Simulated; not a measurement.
# Hg2F4Sn, a composed functional: a self-consistent calculation at fixed positions

Program: an electronic-structure code (development build), plane waves with its own PAW datasets. The cell is a known structure type with other elements put in, then strained and with its atoms displaced. It was generated, and needn't be a real material.

## Input

Lengths are in Å, energies in eV and positions fractional. Keys for the starting density, mixing and convergence are left out.

```yaml
crystal:
  lattice:
    - [0.061139, 5.039082, 0.044543]
    - [4.802331, 0.061139, 0.043191]
    - [2.388533, 2.505556, -5.028452]
  atoms:
    - { symbol: Hg, position: [0.526207, 0.516784, 0.979277] }
    - { symbol: Hg, position: [0.254282, 0.726623, 0.491817] }
    - { symbol: F, position: [0.900857, 0.346459, 0.761183] }
    - { symbol: F, position: [0.666608, 0.652232, 0.249852] }
    - { symbol: F, position: [0.361598, 0.942398, 0.762031] }
    - { symbol: F, position: [0.128974, 0.147673, 0.224331] }
    - { symbol: Sn, position: [0.755853, 0.243129, 0.501975] }
kpoints:
  mp_grid: { grid: [4, 4, 4], shift: [0.0, 0.5, 0.5] }
magnetization:
  spin_polarized: false
scf:
  occupations: { method: fermi_dirac, width: 0.0229 }
  lower_state_search: "off"
hamiltonian:
  pseudopotentials: { kind: paw }
  xc: { exchange: r2scan, correlation: pbe }
basis:
  ecutwfc: 500
```

## Result

- Free energy: -36925.8351 eV per cell, -5275.1193 eV per atom (its zero depends on the PAW datasets)
- Energy extrapolated to zero smearing: -36925.8327 eV per cell
- Valence electrons: 82
- k-points at the start of the run: 32
- Spin: not polarised

Electrons near each atom are the smooth valence density's integral over a sphere (radii in Å: Hg 1.40, F 0.96, Sn 1.40). The spheres may overlap, only waves up to 11 Å⁻¹ are summed, and the values aren't ionic charges.

| Atom | Electrons |
|---|---|
| Hg 1 | 18.53 |
| Hg 2 | 18.56 |
| F 3 | 6.77 |
| F 4 | 6.76 |
| F 5 | 6.74 |
| F 6 | 6.75 |
| Sn 7 | 12.17 |

Long-wave Fourier components of the smooth valence density, as its integral over the cell times exp(-iG·r), in electrons:

| h k l | d, Å | Re | Im |
|---|---|---|---|
| 0 0 1 | 5.071 | -9.06 | 1.54 |
| 1 0 0 | 4.543 | -13.5 | -3.14 |
| 1 0 1 | 4.481 | -13.9 | 5.06 |
| 0 1 0 | 4.368 | -14.9 | 4.11 |
| 0 1 1 | 4.311 | -8.94 | -4.28 |
| 1 1 1 | 3.519 | -8.92 | -4.52 |
| 1 -1 0 | 3.433 | -7.61 | 1.55 |
| 1 1 0 | 2.925 | 27.1 | -22.5 |
| 1 1 2 | 2.858 | 36.2 | 22.5 |
| 1 -1 1 | 2.844 | 32.7 | -21.4 |
| 1 -1 -1 | 2.842 | 30.4 | 14.7 |
| 1 0 -1 | 2.830 | -11.7 | 7.03 |
| 0 1 -1 | 2.787 | -12.6 | -4.06 |
| 1 0 2 | 2.785 | -13.0 | -6.30 |

This state isn't known to be the ground state.
